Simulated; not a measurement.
# CaTiO3, r2SCAN0: a self-consistent calculation at fixed positions

Program: an electronic-structure code (development build), plane waves with its own PAW datasets. The cell is a known structure type with other elements put in, at an estimated volume. It was generated, and needn't be a real material.

## Input

Lengths are in Å, energies in eV and positions fractional. Keys for the starting density, mixing and convergence are left out.

```yaml
crystal:
  lattice:
    - [3.81919434, 0.0, 0.0]
    - [0.0, 3.81919434, 0.0]
    - [0.0, 0.0, 3.81919434]
  atoms:
    - { symbol: Ca, position: [0.0, 0.0, 0.0] }
    - { symbol: Ti, position: [0.5, 0.5, 0.5], spin: 1.0 }
    - { symbol: O, position: [0.0, 0.5, 0.5] }
    - { symbol: O, position: [0.5, 0.0, 0.5] }
    - { symbol: O, position: [0.5, 0.5, 0.0] }
kpoints:
  mp_grid: { grid: [3, 3, 3], shift: [0, 0, 0] }
magnetization:
  spin_polarized: true
scf:
  occupations: { method: fermi_dirac, width: 0.0223 }
hamiltonian:
  pseudopotentials: { kind: paw }
  xc: r2scan0
basis:
  ecutwfc: 500
```

## Result

The hybrid ran on the mesh above. Its free energy and density were then corrected to a 5×5×5 mesh, by adding the change that an r2SCAN run showed between the two meshes.

- Free energy: -6038.2592 eV per cell, -1207.6518 eV per atom (its zero depends on the PAW datasets)
- Valence electrons: 40
- k-points at the start of the run: 4
- Spin: collinear, with every site's spin moment under 0.01 μB

Electrons near each atom are the smooth valence density's integral over a sphere (radii in Å: Ca 1.40, Ti 1.40, O 0.95). The spheres may overlap, only waves up to 11 Å⁻¹ are summed, and the values aren't ionic charges.

| Atom | Electrons |
|---|---|
| Ca 1 | 8.32 |
| Ti 2 | 12.39 |
| O 3 | 5.84 |
| O 4 | 5.84 |
| O 5 | 5.84 |

Long-wave Fourier components of the smooth valence density, as its integral over the cell times exp(-iG·r), in electrons:

| h k l | d, Å | Re | Im |
|---|---|---|---|
| 0 0 1 | 3.819 | -6.85 | 0.00 |
| 0 1 0 | 3.819 | -6.85 | 0.00 |
| 1 0 0 | 3.819 | -6.85 | 0.00 |
| 0 1 1 | 2.701 | 7.31 | 0.00 |
| 0 1 -1 | 2.701 | 7.31 | 0.00 |
| 1 0 1 | 2.701 | 7.31 | 0.00 |
| 1 0 -1 | 2.701 | 7.31 | 0.00 |
| 1 1 0 | 2.701 | 7.31 | 0.00 |
| 1 -1 0 | 2.701 | 7.31 | 0.00 |
| 1 1 1 | 2.205 | 9.24 | 0.00 |
| 1 1 -1 | 2.205 | 9.24 | 0.00 |
| 1 -1 1 | 2.205 | 9.24 | 0.00 |
| 1 -1 -1 | 2.205 | 9.24 | 0.00 |
| 0 0 2 | 1.910 | 16.4 | 0.00 |

This state isn't known to be the ground state. A hybrid can settle in a wrong state on a partly filled d or f shell, so these values are doubtful.
